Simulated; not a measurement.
# Cl10Pa2, a composed functional: a self-consistent calculation at fixed positions

Program: an electronic-structure code (development build), plane waves with its own PAW datasets. The cell is strained, with displaced atoms. It was generated, and needn't be a real material.

## Input

Lengths are in Å, energies in eV and positions fractional. Keys for the starting density, mixing and convergence are left out.

```yaml
crystal:
  lattice:
    - [3.896642, 5.78633, -0.05436]
    - [4.107501, -5.934395, 0.018783]
    - [2.265538, 0.010697, -8.051968]
  atoms:
    - { symbol: Cl, position: [0.272897, 0.709989, 0.745874] }
    - { symbol: Cl, position: [0.698293, 0.269621, 0.263289] }
    - { symbol: Cl, position: [0.397937, 0.270616, 0.657073] }
    - { symbol: Cl, position: [0.737223, 0.601509, 0.842914] }
    - { symbol: Cl, position: [0.632691, 0.761433, 0.336555] }
    - { symbol: Cl, position: [0.247413, 0.367549, 0.169024] }
    - { symbol: Cl, position: [0.109227, 0.867583, 0.439501] }
    - { symbol: Cl, position: [0.146571, 0.868867, 0.048488] }
    - { symbol: Cl, position: [0.900158, 0.154812, 0.560599] }
    - { symbol: Cl, position: [0.879649, 0.111489, 0.922166] }
    - { symbol: Pa, position: [0.059619, 0.949813, 0.743889] }
    - { symbol: Pa, position: [0.928408, 0.089854, 0.252676] }
kpoints:
  mp_grid: { grid: [3, 3, 3], shift: [0.5, 0.5, 0.0] }
magnetization:
  spin_polarized: false
scf:
  occupations: { method: fermi_dirac, width: 0.0249 }
  lower_state_search: "off"
hamiltonian:
  pseudopotentials: { kind: paw }
  xc:
    exchange: { pbe: { weight: 1.0, kappa: 1.194, mu: 0.2138 } }
    correlation: { pbe: { weight: 1.0, beta: 0.0855 } }
basis:
  ecutwfc: 420
```

## Result

- Free energy: -38077.5742 eV per cell, -3173.1312 eV per atom (its zero depends on the PAW datasets)
- Energy extrapolated to zero smearing: -38077.5742 eV per cell
- Valence electrons: 96
- k-points at the start of the run: 14
- Spin: not polarised

Electrons near each atom are the smooth valence density's integral over a sphere (radii in Å: Cl 1.28, Pa 1.40). The spheres may overlap, only waves up to 11 Å⁻¹ are summed, and the values aren't ionic charges.

| Atom | Electrons |
|---|---|
| Cl 1 | 6.19 |
| Cl 2 | 6.29 |
| Cl 3 | 6.22 |
| Cl 4 | 6.20 |
| Cl 5 | 6.27 |
| Cl 6 | 6.35 |
| Cl 7 | 6.25 |
| Cl 8 | 6.20 |
| Cl 9 | 6.31 |
| Cl 10 | 6.33 |
| Pa 11 | 9.71 |
| Pa 12 | 9.90 |

Long-wave Fourier components of the smooth valence density, as its integral over the cell times exp(-iG·r), in electrons:

| h k l | d, Å | Re | Im |
|---|---|---|---|
| 0 0 1 | 8.041 | -1.61 | 0.88 |
| 0 1 0 | 6.546 | 22.6 | -3.01 |
| 1 0 0 | 6.318 | 23.4 | 0.23 |
| 1 -1 0 | 5.857 | 17.5 | 1.25 |
| 0 1 1 | 5.757 | -13.4 | 0.93 |
| 1 0 1 | 5.649 | 12.2 | 0.38 |
| 1 -1 1 | 4.764 | 12.5 | 1.21 |
| 1 -1 -1 | 4.705 | -13.1 | -2.25 |
| 0 1 -1 | 4.592 | 5.18 | 2.19 |
| 1 0 -1 | 4.486 | -5.81 | -1.70 |
| 0 0 2 | 4.021 | -18.4 | 1.69 |
| 1 1 1 | 3.914 | 0.15 | 2.08 |
| 1 1 0 | 3.845 | 28.3 | -0.58 |
| 0 1 2 | 3.837 | -11.3 | 4.01 |

This state isn't known to be the ground state.
